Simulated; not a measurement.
# Cr2Cl4, r2SCAN: a self-consistent calculation at fixed positions

Program: an electronic-structure code (development build), plane waves with its own PAW datasets. The cell matches entry 2310476 of the Crystallography Open Database, at 1.049 times its volume per atom.

## Input

Lengths are in Å, energies in eV and positions fractional. Keys for the starting density, mixing and convergence are left out.

```yaml
crystal:
  lattice:
    - [6.72822924, 0.0, 0.0]
    - [0.0, 6.05347554, 0.0]
    - [0.0, 0.0, 3.53635973]
  atoms:
    - { symbol: Cr, position: [0.0, 0.0, 0.0] }
    - { symbol: Cr, position: [0.5, 0.5, 0.5] }
    - { symbol: Cl, position: [0.359, 0.27, 0.0] }
    - { symbol: Cl, position: [0.641, 0.73, 0.0] }
    - { symbol: Cl, position: [0.859, 0.23, 0.5] }
    - { symbol: Cl, position: [0.141, 0.77, 0.5] }
kpoints:
  mp_grid: { grid: [3, 3, 5], shift: [0.5, 0.5, 0.5] }
magnetization:
  spin_polarized: false
scf:
  occupations: { method: fermi_dirac }
  lower_state_search: "off"
hamiltonian:
  pseudopotentials: { kind: paw }
  xc: r2scan
basis:
  ecutwfc: 500
```

## Result

- Free energy: -11101.5075 eV per cell, -1850.2512 eV per atom (its zero depends on the PAW datasets)
- Energy extrapolated to zero smearing: -11101.2830 eV per cell
- Valence electrons: 56
- k-points at the start of the run: 12
- Spin: not polarised

Electrons near each atom are the smooth valence density's integral over a sphere (radii in Å: Cr 1.40, Cl 1.28). The spheres may overlap, only waves up to 11 Å⁻¹ are summed, and the values aren't ionic charges.

| Atom | Electrons |
|---|---|
| Cr 1 | 12.91 |
| Cr 2 | 12.91 |
| Cl 3 | 6.23 |
| Cl 4 | 6.23 |
| Cl 5 | 6.23 |
| Cl 6 | 6.23 |

Long-wave Fourier components of the smooth valence density, as its integral over the cell times exp(-iG·r), in electrons:

| h k l | d, Å | Re | Im |
|---|---|---|---|
| 1 1 0 | 4.500 | 24.2 | 0.00 |
| 1 -1 0 | 4.500 | 24.2 | 0.00 |
| 2 0 0 | 3.364 | 16.8 | 0.00 |
| 1 0 1 | 3.130 | 9.65 | 0.00 |
| 1 0 -1 | 3.130 | 9.65 | 0.00 |
| 0 1 1 | 3.054 | 16.9 | 0.00 |
| 0 1 -1 | 3.054 | 16.9 | 0.00 |
| 0 2 0 | 3.027 | 5.16 | 0.00 |
| 2 1 0 | 2.941 | 13.2 | 0.00 |
| 2 -1 0 | 2.941 | -13.2 | 0.00 |
| 1 1 1 | 2.780 | -9.44 | 0.00 |
| 1 1 -1 | 2.780 | -9.44 | 0.00 |
| 1 -1 1 | 2.780 | 9.44 | 0.00 |
| 1 -1 -1 | 2.780 | 9.44 | 0.00 |

This state isn't known to be the ground state.
